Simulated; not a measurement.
# OsF6KCl4Be2, BLYP: a self-consistent calculation at fixed positions

Program: an electronic-structure code (development build), plane waves with its own PAW datasets. The cell is a stack of two films. It was generated, and needn't be a real material.

## Input

Lengths are in Å, energies in eV and positions fractional. Keys for the starting density, mixing and convergence are left out.

```yaml
crystal:
  lattice:
    - [4.908657, -0.121729, 0.109618]
    - [-0.421628, 5.374487, -0.099054]
    - [0.21781, -0.183185, 10.4749]
  atoms:
    - { symbol: Os, position: [0.729423, 0.073678, 0.432063] }
    - { symbol: F, position: [0.872455, 0.860968, 0.32884] }
    - { symbol: F, position: [0.534255, 0.238114, 0.299644] }
    - { symbol: F, position: [0.567073, 0.982694, 0.018219] }
    - { symbol: F, position: [0.72273, 0.48486, 0.070048] }
    - { symbol: F, position: [0.019903, 0.108187, 0.099992] }
    - { symbol: F, position: [0.996949, 0.28705, 0.376323] }
    - { symbol: K, position: [0.292102, 0.64704, 0.19534] }
    - { symbol: Cl, position: [0.764022, 0.747558, 0.844578] }
    - { symbol: Cl, position: [0.767715, 0.348905, 0.605472] }
    - { symbol: Cl, position: [0.252808, 0.76807, 0.618136] }
    - { symbol: Cl, position: [0.274703, 0.340558, 0.847465] }
    - { symbol: Be, position: [0.012125, 0.52221, 0.746329] }
    - { symbol: Be, position: [0.527869, 0.565942, 0.72173] }
kpoints:
  mp_grid: { grid: [4, 4, 2], shift: [0.5, 0.5, 0.5] }
magnetization:
  spin_polarized: false
scf:
  occupations: { method: fermi_dirac }
  lower_state_search: "off"
hamiltonian:
  pseudopotentials: { kind: paw }
  xc: blyp
basis:
  ecutwfc: 420
```

## Result

- Free energy: -22338.3423 eV per cell, -1595.5959 eV per atom (its zero depends on the PAW datasets)
- Energy extrapolated to zero smearing: -22338.0591 eV per cell
- Valence electrons: 99
- k-points at the start of the run: 16
- Spin: not polarised

Electrons near each atom are the smooth valence density's integral over a sphere (radii in Å: Os 1.40, F 0.96, K 1.40, Cl 1.28, Be 1.31). The spheres may overlap, only waves up to 11 Å⁻¹ are summed, and the values aren't ionic charges.

| Atom | Electrons |
|---|---|
| Os 1 | 15.70 |
| F 2 | 6.81 |
| F 3 | 6.60 |
| F 4 | 6.45 |
| F 5 | 6.48 |
| F 6 | 6.42 |
| F 7 | 6.81 |
| K 8 | 7.79 |
| Cl 9 | 6.28 |
| Cl 10 | 6.45 |
| Cl 11 | 6.25 |
| Cl 12 | 6.23 |
| Be 13 | 2.36 |
| Be 14 | 2.47 |

Long-wave Fourier components of the smooth valence density, as its integral over the cell times exp(-iG·r), in electrons:

| h k l | d, Å | Re | Im |
|---|---|---|---|
| 0 0 1 | 10.463 | -5.01 | -16.6 |
| 0 1 0 | 5.360 | 7.34 | -9.51 |
| 0 0 2 | 5.231 | 2.24 | 6.84 |
| 1 0 0 | 4.881 | 0.72 | 20.0 |
| 0 1 -1 | 4.836 | 0.87 | 18.2 |
| 0 1 1 | 4.708 | -15.3 | -2.90 |
| 1 0 1 | 4.493 | 0.97 | -10.9 |
| 1 0 -1 | 4.357 | -12.7 | -5.29 |
| 0 1 -2 | 3.808 | 2.97 | -17.3 |
| 1 -1 0 | 3.807 | -6.48 | 12.3 |
| 0 1 2 | 3.683 | 20.2 | 3.36 |
| 1 0 2 | 3.642 | -12.6 | 16.1 |
| 1 -1 1 | 3.642 | 19.3 | -3.39 |
| 1 -1 -1 | 3.516 | 6.65 | -7.79 |

This state isn't known to be the ground state.
